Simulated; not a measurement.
# TeZn, HSE06: a self-consistent calculation at fixed positions

Program: an electronic-structure code (development build), plane waves with its own PAW datasets. The cell matches entry 1540103 of the Crystallography Open Database, at 1.024 times its volume per atom.

## Input

Lengths are in Å, energies in eV and positions fractional. Keys for the starting density, mixing and convergence are left out.

```yaml
crystal:
  lattice:
    - [0.0, 3.07531567, 3.07531567]
    - [3.07531567, 0.0, 3.07531567]
    - [3.07531567, 3.07531567, 0.0]
  atoms:
    - { symbol: Te, position: [0.0, 0.0, 0.0] }
    - { symbol: Zn, position: [0.5, 0.5, 0.5] }
kpoints:
  mp_grid: { grid: [3, 3, 3], shift: [0, 0, 0] }
magnetization:
  spin_polarized: false
scf:
  occupations: { method: fermi_dirac, width: 0.0274 }
hamiltonian:
  pseudopotentials: { kind: paw }
  xc: hse06
basis:
  ecutwfc: 420
```

## Result

The hybrid ran on the mesh above. Its free energy and density were then corrected to a 5×5×5 mesh, by adding the change that a PBE run showed between the two meshes.

- Free energy: -10303.4361 eV per cell, -5151.7180 eV per atom (its zero depends on the PAW datasets)
- Valence electrons: 28
- k-points at the start of the run: 4
- Spin: not polarised

Electrons near each atom are the smooth valence density's integral over a sphere (radii in Å: Te 1.40, Zn 1.40). The spheres may overlap, only waves up to 11 Å⁻¹ are summed, and the values aren't ionic charges.

| Atom | Electrons |
|---|---|
| Te 1 | 14.06 |
| Zn 2 | 10.63 |

Long-wave Fourier components of the smooth valence density, as the integral over the cell of the density times exp(-iG·r), in electrons:

| h k l | d, Å | Re | Im |
|---|---|---|---|
| 0 0 1 | 3.551 | 1.75 | 0.00 |
| 0 1 0 | 3.551 | 1.75 | 0.00 |
| 1 0 0 | 3.551 | 1.75 | 0.00 |
| 1 1 1 | 3.551 | 1.75 | 0.00 |
| 0 1 1 | 3.075 | 18.0 | 0.00 |
| 1 0 1 | 3.075 | 18.0 | 0.00 |
| 1 1 0 | 3.075 | 18.0 | 0.00 |
| 0 1 -1 | 2.175 | 13.5 | 0.00 |
| 1 0 -1 | 2.175 | 13.5 | 0.00 |
| 1 1 2 | 2.175 | 13.5 | 0.00 |
| 1 -1 0 | 2.175 | 13.5 | 0.00 |
| 1 2 1 | 2.175 | 13.5 | 0.00 |
| 2 1 1 | 2.175 | 13.5 | 0.00 |
| 0 1 2 | 1.855 | -0.77 | 0.00 |

This state isn't known to be the ground state.
